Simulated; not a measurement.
# V4O8Li2, PBE +U: a self-consistent calculation at fixed positions

Program: an electronic-structure code (development build), plane waves with its own PAW datasets. The cell is a known structure type with other elements put in, at an estimated volume. It was generated, and needn't be a real material.

## Input

Lengths are in Å, energies in eV and positions fractional. Keys for the starting density, mixing and convergence are left out.

```yaml
crystal:
  lattice:
    - [0.0, 5.47897859, 0.0]
    - [3.93599122, -2.7394893, 4.09607013]
    - [2.44407729, 0.0, -4.09607013]
  atoms:
    - { symbol: V, position: [0.6153, 0.4974, 0.2698] }
    - { symbol: V, position: [0.1179, 0.5026, 0.2302] }
    - { symbol: V, position: [0.3847, 0.5026, 0.7302] }
    - { symbol: V, position: [0.8821, 0.4974, 0.7698] }
    - { symbol: O, position: [0.4762, 0.7044, 0.4824] }
    - { symbol: O, position: [0.7718, 0.2956, 0.0176] }
    - { symbol: O, position: [0.5238, 0.2956, 0.5176] }
    - { symbol: O, position: [0.2282, 0.7044, 0.9824] }
    - { symbol: O, position: [0.2894, 0.3228, 0.0318] }
    - { symbol: O, position: [0.9666, 0.6772, 0.4682] }
    - { symbol: O, position: [0.7106, 0.6772, 0.9682] }
    - { symbol: O, position: [0.0334, 0.3228, 0.5318] }
    - { symbol: Li, position: [0.301, 0.0, 0.75] }
    - { symbol: Li, position: [0.699, 0.0, 0.25] }
kpoints:
  mp_grid: { grid: [4, 4, 4], shift: [0.0, 0.0, 0.5] }
magnetization:
  spin_polarized: true
scf:
  occupations: { method: fermi_dirac, width: 0.1428 }
hamiltonian:
  pseudopotentials: { kind: paw }
  xc: pbe
  hubbard:
    projectors: all-electron-ortho-atomic
    sites: [{ species: V, l: d, u_eff: 6.44 }]
total_charge: 2
basis:
  ecutwfc: 420
```

## Result

- Free energy: -16605.7739 eV per cell, -1186.1267 eV per atom (its zero depends on the PAW datasets)
- Energy extrapolated to zero smearing: -16605.7736 eV per cell
- Valence electrons: 104
- k-points at the start of the run: 32 (the crystal's symmetry wasn't imposed)
- Spin: collinear
- Total spin moment of the cell: about 0.0 μB

Electrons near each atom are the smooth valence density's integral over a sphere (radii in Å: V 1.40, O 0.95, Li 1.40). The spheres may overlap, only waves up to 11 Å⁻¹ are summed, and the values aren't ionic charges. The spin moments are the program's own, from other spheres that don't overlap.

| Atom | Electrons | Spin moment, μB |
|---|---|---|
| V 1 | 13.78 | -0.74 |
| V 2 | 13.78 | -0.74 |
| V 3 | 13.78 | 0.74 |
| V 4 | 13.78 | 0.74 |
| O 5 | 5.78 | 0.00 |
| O 6 | 5.78 | 0.00 |
| O 7 | 5.78 | 0.00 |
| O 8 | 5.78 | 0.00 |
| O 9 | 5.82 | 0.04 |
| O 10 | 5.82 | 0.04 |
| O 11 | 5.82 | -0.04 |
| O 12 | 5.82 | -0.04 |
| Li 13 | 2.57 | 0.00 |
| Li 14 | 2.57 | 0.00 |

Long-wave Fourier components of the smooth valence density, as its integral over the cell times exp(-iG·r), in electrons:

| h k l | d, Å | Re | Im |
|---|---|---|---|
| 0 1 0 | 5.479 | -54.6 | 0.00 |
| 1 -1 0 | 4.901 | -2.97 | 0.00 |
| 1 0 0 | 4.901 | -2.97 | 0.00 |
| 1 -1 1 | 3.571 | 0.35 | 0.00 |
| 1 0 -1 | 3.571 | -0.35 | 0.00 |
| 1 -1 -1 | 3.172 | -5.26 | 0.00 |
| 1 0 1 | 3.172 | 5.26 | 0.00 |
| 1 -2 0 | 3.039 | -0.88 | 0.00 |
| 1 1 0 | 3.039 | -0.88 | 0.00 |
| 1 -2 1 | 2.839 | 4.96 | 0.00 |
| 1 1 -1 | 2.839 | -4.96 | 0.00 |
| 2 -1 0 | 2.740 | -6.52 | 0.00 |
| 0 2 0 | 2.739 | 9.71 | 0.00 |
| 2 -2 0 | 2.450 | 0.49 | 0.00 |

This state isn't known to be the ground state.
